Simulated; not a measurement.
# Ca2NiO4, r2SCAN: a self-consistent calculation at fixed positions

Program: an electronic-structure code (development build), plane waves with its own PAW datasets. The cell is a known structure type with other elements put in, then strained and with its atoms displaced. It was generated, and needn't be a real material.

## Input

Lengths are in Å, energies in eV and positions fractional. Keys for the starting density, mixing and convergence are left out.

```yaml
crystal:
  lattice:
    - [0.026231, 3.531567, -0.00683]
    - [3.669506, 0.026231, 0.070422]
    - [1.73233, 1.790104, -6.176256]
  atoms:
    - { symbol: Ca, position: [0.376209, 0.34476, 0.298692] }
    - { symbol: Ca, position: [0.613821, 0.640401, 0.709236] }
    - { symbol: Ni, position: [0.030814, 0.987626, 0.015035] }
    - { symbol: O, position: [0.504517, 0.002114, 0.98946] }
    - { symbol: O, position: [0.979928, 0.478191, 0.011157] }
    - { symbol: O, position: [0.164923, 0.159107, 0.677028] }
    - { symbol: O, position: [0.820746, 0.846575, 0.334689] }
kpoints:
  mp_grid: { grid: [5, 5, 3], shift: [0.5, 0.0, 0.5] }
magnetization:
  spin_polarized: true
  magnetic_field: -168.31
scf:
  occupations: { method: fermi_dirac }
hamiltonian:
  pseudopotentials: { kind: paw }
  xc: r2scan
basis:
  ecutwfc: 500
```

## Result

- Free energy: -11767.5387 eV per cell, -1681.0770 eV per atom (its zero depends on the PAW datasets)
- Energy extrapolated to zero smearing: -11767.5076 eV per cell
- Valence electrons: 62
- k-points at the start of the run: 38
- Spin: collinear
- Total spin moment of the cell: about -0.3 μB

Electrons near each atom are the smooth valence density's integral over a sphere (radii in Å: Ca 1.40, Ni 1.38, O 0.95). The spheres may overlap, only waves up to 11 Å⁻¹ are summed, and the values aren't ionic charges. The spin moments are the program's own, from other spheres that don't overlap.

| Atom | Electrons | Spin moment, μB |
|---|---|---|
| Ca 1 | 8.54 | 0.00 |
| Ca 2 | 8.51 | 0.00 |
| Ni 3 | 19.33 | -0.29 |
| O 4 | 5.84 | -0.05 |
| O 5 | 5.76 | 0.01 |
| O 6 | 5.62 | 0.02 |
| O 7 | 5.64 | 0.00 |

Long-wave Fourier components of the smooth valence density, as its integral over the cell times exp(-iG·r), in electrons:

| h k l | d, Å | Re | Im |
|---|---|---|---|
| 0 0 1 | 6.205 | 17.7 | -1.23 |
| 0 1 0 | 3.554 | 12.2 | -0.10 |
| 0 1 1 | 3.481 | 11.1 | -0.71 |
| 1 0 1 | 3.400 | 13.3 | -3.91 |
| 1 0 0 | 3.393 | 9.22 | -2.03 |
| 0 0 2 | 3.102 | 7.49 | -1.73 |
| 0 1 -1 | 2.797 | 14.0 | 1.53 |
| 0 1 2 | 2.694 | 13.7 | -0.15 |
| 1 0 2 | 2.691 | 13.4 | -5.20 |
| 1 0 -1 | 2.680 | 12.8 | -0.22 |
| 1 1 1 | 2.563 | 21.7 | -3.05 |
| 1 -1 0 | 2.525 | 21.1 | -2.86 |
| 1 1 0 | 2.388 | -0.16 | -2.37 |
| 1 -1 1 | 2.363 | -3.35 | -4.03 |

This state isn't known to be the ground state.
